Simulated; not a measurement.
# EuReO6Ba2, PBE: a self-consistent calculation at fixed positions

Program: an electronic-structure code (development build), plane waves with its own PAW datasets. The cell is strained, with displaced atoms. It was generated, and needn't be a real material.

## Input

Lengths are in Å, energies in eV and positions fractional. Keys for the starting density, mixing and convergence are left out.

```yaml
crystal:
  lattice:
    - [0.037569, 4.11489, 4.16831]
    - [4.264295, 0.007289, 4.19859]
    - [4.40151, 4.282385, -0.129925]
  atoms:
    - { symbol: Eu, position: [0.510897, 0.497429, 0.49644], spin: 7.0 }
    - { symbol: Re, position: [0.994634, 0.009378, 0.994457], spin: 2.0 }
    - { symbol: O, position: [0.750484, 0.250808, 0.246114], spin: 0.0 }
    - { symbol: O, position: [0.242884, 0.750101, 0.254869], spin: 0.0 }
    - { symbol: O, position: [0.250826, 0.742322, 0.75589], spin: 0.0 }
    - { symbol: O, position: [0.75596, 0.244924, 0.751995], spin: 0.0 }
    - { symbol: O, position: [0.242185, 0.24821, 0.747128], spin: 0.0 }
    - { symbol: O, position: [0.760781, 0.742207, 0.246585], spin: 0.0 }
    - { symbol: Ba, position: [0.245762, 0.248423, 0.248376], spin: 0.0 }
    - { symbol: Ba, position: [0.742654, 0.752774, 0.745914], spin: 0.0 }
kpoints:
  mp_grid: { grid: [4, 4, 4], shift: [0.5, 0.0, 0.5] }
magnetization:
  spin_polarized: true
scf:
  occupations: { method: methfessel_paxton, width: 0.0398 }
hamiltonian:
  pseudopotentials: { kind: paw }
  xc: pbe
basis:
  ecutwfc: 420
```

## Result

- Free energy: -34946.1725 eV per cell, -3494.6172 eV per atom (its zero depends on the PAW datasets)
- Energy extrapolated to zero smearing: -34946.1727 eV per cell
- Valence electrons: 88
- k-points at the start of the run: 32
- Spin: collinear
- Total spin moment of the cell: about 8.0 μB

Electrons near each atom are the smooth valence density's integral over a sphere (radii in Å: Eu 1.40, Re 1.40, O 0.95, Ba 1.40). The spheres may overlap, only waves up to 11 Å⁻¹ are summed, and the values aren't ionic charges. The spin moments are the program's own, from other spheres that don't overlap.

| Atom | Electrons | Spin moment, μB |
|---|---|---|
| Eu 1 | 15.37 | 5.75 |
| Re 2 | 13.52 | 0.98 |
| O 3 | 5.65 | 0.03 |
| O 4 | 5.65 | -0.01 |
| O 5 | 5.63 | 0.02 |
| O 6 | 5.70 | 0.02 |
| O 7 | 5.65 | 0.04 |
| O 8 | 5.67 | 0.00 |
| Ba 9 | 7.35 | 0.01 |
| Ba 10 | 7.35 | 0.01 |

Long-wave Fourier components of the smooth valence density, as the integral over the cell of the density times exp(-iG·r), in electrons:

| h k l | d, Å | Re | Im |
|---|---|---|---|
| 0 0 1 | 5.077 | -1.65 | 0.08 |
| 1 1 1 | 4.874 | -1.10 | 0.52 |
| 0 1 0 | 4.866 | -1.98 | -0.83 |
| 1 0 0 | 4.815 | -0.82 | 1.23 |
| 0 1 1 | 4.311 | 22.4 | 0.36 |
| 1 1 0 | 4.245 | 22.4 | -1.11 |
| 1 0 1 | 4.190 | 22.3 | -0.26 |
| 1 1 2 | 3.067 | 15.9 | 1.51 |
| 1 0 -1 | 3.059 | 15.9 | -0.29 |
| 0 1 -1 | 3.039 | 15.8 | -1.16 |
| 1 2 1 | 2.992 | 15.4 | -1.03 |
| 1 -1 0 | 2.946 | 14.9 | 0.17 |
| 2 1 1 | 2.928 | 14.9 | -0.26 |
| 0 1 2 | 2.645 | -1.93 | -0.43 |

This state isn't known to be the ground state.
